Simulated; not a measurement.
# InKRb2F6, a composed functional: a self-consistent calculation at fixed positions

Program: an electronic-structure code (development build), plane waves with its own PAW datasets. The cell is strained, with displaced atoms. It was generated, and needn't be a real material.

## Input

Lengths are in Å, energies in eV and positions fractional. Keys for the starting density, mixing and convergence are left out.

```yaml
crystal:
  lattice:
    - [-0.020503, 4.636702, 4.661176]
    - [4.690565, -0.038499, 4.679173]
    - [4.71497, 4.679103, -0.062904]
  atoms:
    - { symbol: In, position: [0.002388, 0.993087, 0.992301] }
    - { symbol: K, position: [0.512462, 0.497045, 0.494732] }
    - { symbol: Rb, position: [0.239897, 0.241774, 0.26108] }
    - { symbol: Rb, position: [0.741787, 0.743959, 0.759471] }
    - { symbol: F, position: [0.237013, 0.235736, 0.765198] }
    - { symbol: F, position: [0.772228, 0.764913, 0.235559] }
    - { symbol: F, position: [0.769931, 0.212949, 0.235803] }
    - { symbol: F, position: [0.24005, 0.772225, 0.757996] }
    - { symbol: F, position: [0.218077, 0.776331, 0.235539] }
    - { symbol: F, position: [0.761203, 0.225763, 0.786048] }
kpoints:
  mp_grid: { grid: [2, 2, 2], shift: [0, 0, 0] }
magnetization:
  spin_polarized: false
scf:
  occupations: { method: gaussian, width: 0.022 }
hamiltonian:
  pseudopotentials: { kind: paw }
  xc:
    exchange: hjs_pbesol
    correlation: pbesol
    exx: { coeff: 0.227, omega: 0.283 }
basis:
  ecutwfc: 420
```

## Result

The hybrid ran on the mesh above. Its free energy and density were then corrected to a 4×4×4 mesh, by adding the change that a PBEsol run showed between the two meshes.

- Free energy: -18357.9482 eV per cell, -1835.7948 eV per atom (its zero depends on the PAW datasets)
- Valence electrons: 82
- k-points at the start of the run: 8
- Spin: not polarised

Electrons near each atom are the smooth valence density's integral over a sphere (radii in Å: In 1.40, K 1.40, Rb 1.40, F 0.96). The spheres may overlap, only waves up to 11 Å⁻¹ are summed, and the values aren't ionic charges.

| Atom | Electrons |
|---|---|
| In 1 | 11.37 |
| K 2 | 7.90 |
| Rb 3 | 7.42 |
| Rb 4 | 7.42 |
| F 5 | 6.69 |
| F 6 | 6.71 |
| F 7 | 6.70 |
| F 8 | 6.70 |
| F 9 | 6.70 |
| F 10 | 6.71 |

Long-wave Fourier components of the smooth valence density, as its integral over the cell times exp(-iG·r), in electrons:

| h k l | d, Å | Re | Im |
|---|---|---|---|
| 0 0 1 | 5.474 | 7.36 | 0.11 |
| 0 1 0 | 5.436 | 9.05 | 0.40 |
| 1 0 0 | 5.408 | 7.76 | 0.44 |
| 1 1 1 | 5.377 | 8.41 | 0.93 |
| 0 1 1 | 4.713 | 17.6 | -0.39 |
| 1 1 0 | 4.701 | 17.4 | -0.04 |
| 1 0 1 | 4.677 | 17.7 | -0.43 |
| 0 1 -1 | 3.344 | 12.0 | 0.54 |
| 1 0 -1 | 3.344 | 11.5 | 2.48 |
| 1 1 2 | 3.321 | 12.1 | 0.62 |
| 1 -1 0 | 3.318 | 12.3 | -1.13 |
| 1 2 1 | 3.312 | 12.1 | 1.02 |
| 2 1 1 | 3.287 | 11.8 | 0.93 |
| 1 1 -1 | 2.855 | 1.03 | 0.67 |

This state isn't known to be the ground state.
